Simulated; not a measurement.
# CuO4Sn2, revPBE: a self-consistent calculation at fixed positions

Program: an electronic-structure code (development build), plane waves with its own PAW datasets. The cell is a known structure type with other elements put in, at an estimated volume. It was generated, and needn't be a real material.

## Input

Lengths are in Å, energies in eV and positions fractional. Keys for the starting density, mixing and convergence are left out.

```yaml
crystal:
  lattice:
    - [0.0, 3.954318, 0.0]
    - [3.954318, 0.0, 0.0]
    - [1.977159, 1.977159, -6.035906]
  atoms:
    - { symbol: Cu, position: [0.0, 0.0, 0.0] }
    - { symbol: O, position: [0.5, 0.0, 0.0] }
    - { symbol: O, position: [0.0, 0.5, 0.0] }
    - { symbol: Sn, position: [0.3529, 0.3529, 0.2942] }
    - { symbol: Sn, position: [0.6471, 0.6471, 0.7058] }
    - { symbol: O, position: [0.75, 0.25, 0.5] }
    - { symbol: O, position: [0.25, 0.75, 0.5] }
kpoints:
  mp_grid: { grid: [5, 5, 3], shift: [0.5, 0.5, 0.5] }
magnetization:
  spin_polarized: false
scf:
  occupations: { method: cold, width: 0.074 }
  lower_state_search: "off"
hamiltonian:
  pseudopotentials: { kind: paw }
  xc: revpbe
basis:
  ecutwfc: 420
```

## Result

- Free energy: -20960.4381 eV per cell, -2994.3483 eV per atom (its zero depends on the PAW datasets)
- Energy extrapolated to zero smearing: -20960.4382 eV per cell
- Valence electrons: 71
- k-points at the start of the run: 24
- Spin: not polarised

Electrons near each atom are the smooth valence density's integral over a sphere (radii in Å: Cu 1.40, O 0.95, Sn 1.40). The spheres may overlap, only waves up to 11 Å⁻¹ are summed, and the values aren't ionic charges.

| Atom | Electrons |
|---|---|
| Cu 1 | 18.94 |
| O 2 | 5.57 |
| O 3 | 5.57 |
| Sn 4 | 11.95 |
| Sn 5 | 11.95 |
| O 6 | 5.59 |
| O 7 | 5.59 |

Long-wave Fourier components of the smooth valence density, as its integral over the cell times exp(-iG·r), in electrons:

| h k l | d, Å | Re | Im |
|---|---|---|---|
| 0 0 1 | 6.036 | 11.1 | 0.00 |
| 0 1 0 | 3.758 | 4.28 | 0.00 |
| 0 1 1 | 3.758 | 4.28 | 0.00 |
| 1 0 0 | 3.758 | 4.28 | 0.00 |
| 1 0 1 | 3.758 | 4.28 | 0.00 |
| 0 0 2 | 3.018 | 18.7 | 0.00 |
| 0 1 2 | 2.820 | 28.4 | 0.00 |
| 0 1 -1 | 2.820 | 28.4 | 0.00 |
| 1 0 2 | 2.820 | 28.4 | 0.00 |
| 1 0 -1 | 2.820 | 28.4 | 0.00 |
| 1 1 1 | 2.796 | 12.1 | 0.00 |
| 1 -1 0 | 2.796 | 12.1 | 0.00 |
| 1 1 0 | 2.537 | 9.64 | 0.00 |
| 1 1 2 | 2.537 | 9.64 | 0.00 |

This state isn't known to be the ground state.
